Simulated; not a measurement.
# RePb3, r2SCAN: a self-consistent calculation at fixed positions

Program: an electronic-structure code (development build), plane waves with its own PAW datasets. The cell is a known structure type with other elements put in, at an estimated volume. It was generated, and needn't be a real material.

## Input

Lengths are in Å, energies in eV and positions fractional. Keys for the starting density, mixing and convergence are left out.

```yaml
crystal:
  lattice:
    - [4.670205, 0.0, 0.0]
    - [0.0, 4.670205, 0.0]
    - [0.0, 0.0, 4.670205]
  atoms:
    - { symbol: Re, position: [0.0, 0.0, 0.0] }
    - { symbol: Pb, position: [0.0, 0.5, 0.5] }
    - { symbol: Pb, position: [0.5, 0.0, 0.5] }
    - { symbol: Pb, position: [0.5, 0.5, 0.0] }
kpoints:
  mp_grid: { grid: [4, 4, 4], shift: [0.0, 0.0, 0.0] }
magnetization:
  spin_polarized: false
scf:
  occupations: { method: fermi_dirac, width: 0.0203 }
  lower_state_search: "off"
hamiltonian:
  pseudopotentials: { kind: paw }
  xc: r2scan
basis:
  ecutwfc: 500
```

## Result

- Free energy: -46638.3269 eV per cell, -11659.5817 eV per atom (its zero depends on the PAW datasets)
- Energy extrapolated to zero smearing: -46638.3179 eV per cell
- Valence electrons: 57
- k-points at the start of the run: 10
- Spin: not polarised

Electrons near each atom are the smooth valence density's integral over a sphere (radii in Å: Re 1.40, Pb 1.40). The spheres may overlap, only waves up to 11 Å⁻¹ are summed, and the values aren't ionic charges.

| Atom | Electrons |
|---|---|
| Re 1 | 13.23 |
| Pb 2 | 12.03 |
| Pb 3 | 12.03 |
| Pb 4 | 12.03 |

Long-wave Fourier components of the smooth valence density, as its integral over the cell times exp(-iG·r), in electrons:

| h k l | d, Å | Re | Im |
|---|---|---|---|
| 0 0 1 | 4.670 | 1.10 | 0.00 |
| 0 1 0 | 4.670 | 1.10 | 0.00 |
| 1 0 0 | 4.670 | 1.10 | 0.00 |
| 0 1 1 | 3.302 | 0.81 | 0.00 |
| 0 1 -1 | 3.302 | 0.81 | 0.00 |
| 1 0 1 | 3.302 | 0.81 | 0.00 |
| 1 0 -1 | 3.302 | 0.81 | 0.00 |
| 1 1 0 | 3.302 | 0.81 | 0.00 |
| 1 -1 0 | 3.302 | 0.81 | 0.00 |
| 1 1 1 | 2.696 | 27.1 | 0.00 |
| 1 1 -1 | 2.696 | 27.1 | 0.00 |
| 1 -1 1 | 2.696 | 27.1 | 0.00 |
| 1 -1 -1 | 2.696 | 27.1 | 0.00 |
| 0 0 2 | 2.335 | 22.3 | 0.00 |

This state isn't known to be the ground state.
